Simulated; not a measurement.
# Ir3SmB2, r2SCAN: a self-consistent calculation at fixed positions

Program: an electronic-structure code (development build), plane waves with its own PAW datasets. The cell is a known structure type with other elements put in, at an estimated volume. It was generated, and needn't be a real material.

## Input

Lengths are in Å, energies in eV and positions fractional. Keys for the starting density, mixing and convergence are left out.

```yaml
crystal:
  lattice:
    - [2.769526, 4.796957, 0.0]
    - [-2.769526, 4.796957, 0.0]
    - [0.0, 0.0, 3.119178]
  atoms:
    - { symbol: Ir, position: [0.5, 0.5, 0.5] }
    - { symbol: Ir, position: [0.5, 0.0, 0.5] }
    - { symbol: Ir, position: [0.0, 0.5, 0.5] }
    - { symbol: Sm, position: [0.0, 0.0, 0.0] }
    - { symbol: B, position: [0.3333, 0.3334, 0.0] }
    - { symbol: B, position: [0.6666, 0.6667, 0.0] }
kpoints:
  mp_grid: { grid: [4, 4, 6], shift: [0.0, 0.0, 0.0] }
magnetization:
  spin_polarized: false
scf:
  occupations: { method: fermi_dirac }
  lower_state_search: standard
hamiltonian:
  pseudopotentials: { kind: paw }
  xc: r2scan
basis:
  ecutwfc: 500
```

## Result

- Free energy: -44416.5992 eV per cell, -7402.7665 eV per atom (its zero depends on the PAW datasets)
- Energy extrapolated to zero smearing: -44416.4774 eV per cell
- Valence electrons: 73
- k-points at the start of the run: 52 (the crystal's symmetry wasn't imposed)
- Spin: not polarised

Electrons near each atom are the smooth valence density's integral over a sphere (radii in Å: Ir 1.40, Sm 1.40, B 1.15). The spheres may overlap, only waves up to 11 Å⁻¹ are summed, and the values aren't ionic charges.

| Atom | Electrons |
|---|---|
| Ir 1 | 16.29 |
| Ir 2 | 16.29 |
| Ir 3 | 16.29 |
| Sm 4 | 13.75 |
| B 5 | 3.09 |
| B 6 | 3.09 |

Long-wave Fourier components of the smooth valence density, as its integral over the cell times exp(-iG·r), in electrons:

| h k l | d, Å | Re | Im |
|---|---|---|---|
| 0 1 0 | 4.797 | -3.66 | 0.00 |
| 1 0 0 | 4.797 | -3.66 | 0.00 |
| 1 1 0 | 4.797 | -3.66 | 0.00 |
| 0 0 1 | 3.119 | -19.2 | 0.00 |
| 1 -1 0 | 2.769 | 0.90 | 0.00 |
| 1 2 0 | 2.769 | 0.90 | 0.00 |
| 2 1 0 | 2.769 | 0.90 | 0.00 |
| 0 1 1 | 2.615 | 14.9 | 0.00 |
| 0 1 -1 | 2.615 | 14.9 | 0.00 |
| 1 0 1 | 2.615 | 14.9 | 0.00 |
| 1 0 -1 | 2.615 | 14.9 | 0.00 |
| 1 1 1 | 2.615 | 14.9 | 0.00 |
| 1 1 -1 | 2.615 | 14.9 | 0.00 |
| 0 2 0 | 2.398 | 28.6 | 0.00 |

This state isn't known to be the ground state.
